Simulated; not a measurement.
# Rh4Sr2, PBE: a self-consistent calculation at fixed positions

Program: an electronic-structure code (development build), plane waves with its own PAW datasets. The cell is a known structure type with other elements put in, at an estimated volume. It was generated, and needn't be a real material.

## Input

Lengths are in Å, energies in eV and positions fractional. Keys for the starting density, mixing and convergence are left out.

```yaml
crystal:
  lattice:
    - [0.0, 3.846236, 3.846236]
    - [3.846236, 0.0, 3.846236]
    - [3.846236, 3.846236, 0.0]
  atoms:
    - { symbol: Rh, position: [0.625, 0.625, 0.625] }
    - { symbol: Rh, position: [0.125, 0.625, 0.625] }
    - { symbol: Rh, position: [0.625, 0.625, 0.125] }
    - { symbol: Rh, position: [0.625, 0.125, 0.625] }
    - { symbol: Sr, position: [0.0, 0.0, 0.0] }
    - { symbol: Sr, position: [0.25, 0.25, 0.25] }
kpoints:
  mp_grid: { grid: [4, 4, 4], shift: [0.0, 0.0, 0.0] }
magnetization:
  spin_polarized: false
scf:
  occupations: { method: fermi_dirac }
  lower_state_search: "off"
hamiltonian:
  pseudopotentials: { kind: paw }
  xc: pbe
basis:
  ecutwfc: 420
```

## Result

- Free energy: -32701.3810 eV per cell, -5450.2302 eV per atom (its zero depends on the PAW datasets)
- Energy extrapolated to zero smearing: -32701.2651 eV per cell
- Valence electrons: 88
- k-points at the start of the run: 8
- Spin: not polarised

Electrons near each atom are the smooth valence density's integral over a sphere (radii in Å: Rh 1.40, Sr 1.40). The spheres may overlap, only waves up to 11 Å⁻¹ are summed, and the values aren't ionic charges.

| Atom | Electrons |
|---|---|
| Rh 1 | 16.26 |
| Rh 2 | 16.26 |
| Rh 3 | 16.26 |
| Rh 4 | 16.26 |
| Sr 5 | 8.21 |
| Sr 6 | 8.21 |

Long-wave Fourier components of the smooth valence density, as its integral over the cell times exp(-iG·r), in electrons:

| h k l | d, Å | Re | Im |
|---|---|---|---|
| 0 0 1 | 4.441 | -12.6 | 12.6 |
| 0 1 0 | 4.441 | -12.6 | 12.6 |
| 1 0 0 | 4.441 | -12.6 | 12.6 |
| 1 1 1 | 4.441 | -12.6 | -12.6 |
| 1 2 1 | 2.720 | 7.98 | 0.00 |
| 2 1 1 | 2.720 | 7.98 | 0.00 |
| 0 1 -1 | 2.720 | 7.98 | 0.00 |
| 1 0 -1 | 2.720 | 7.98 | 0.00 |
| 1 1 2 | 2.720 | 7.98 | 0.00 |
| 1 -1 0 | 2.720 | 7.98 | 0.00 |
| 0 1 2 | 2.319 | 14.8 | 14.8 |
| 0 2 1 | 2.319 | 14.8 | 14.8 |
| 1 0 2 | 2.319 | 14.8 | 14.8 |
| 1 1 -1 | 2.319 | 14.8 | -14.8 |

This state isn't known to be the ground state.
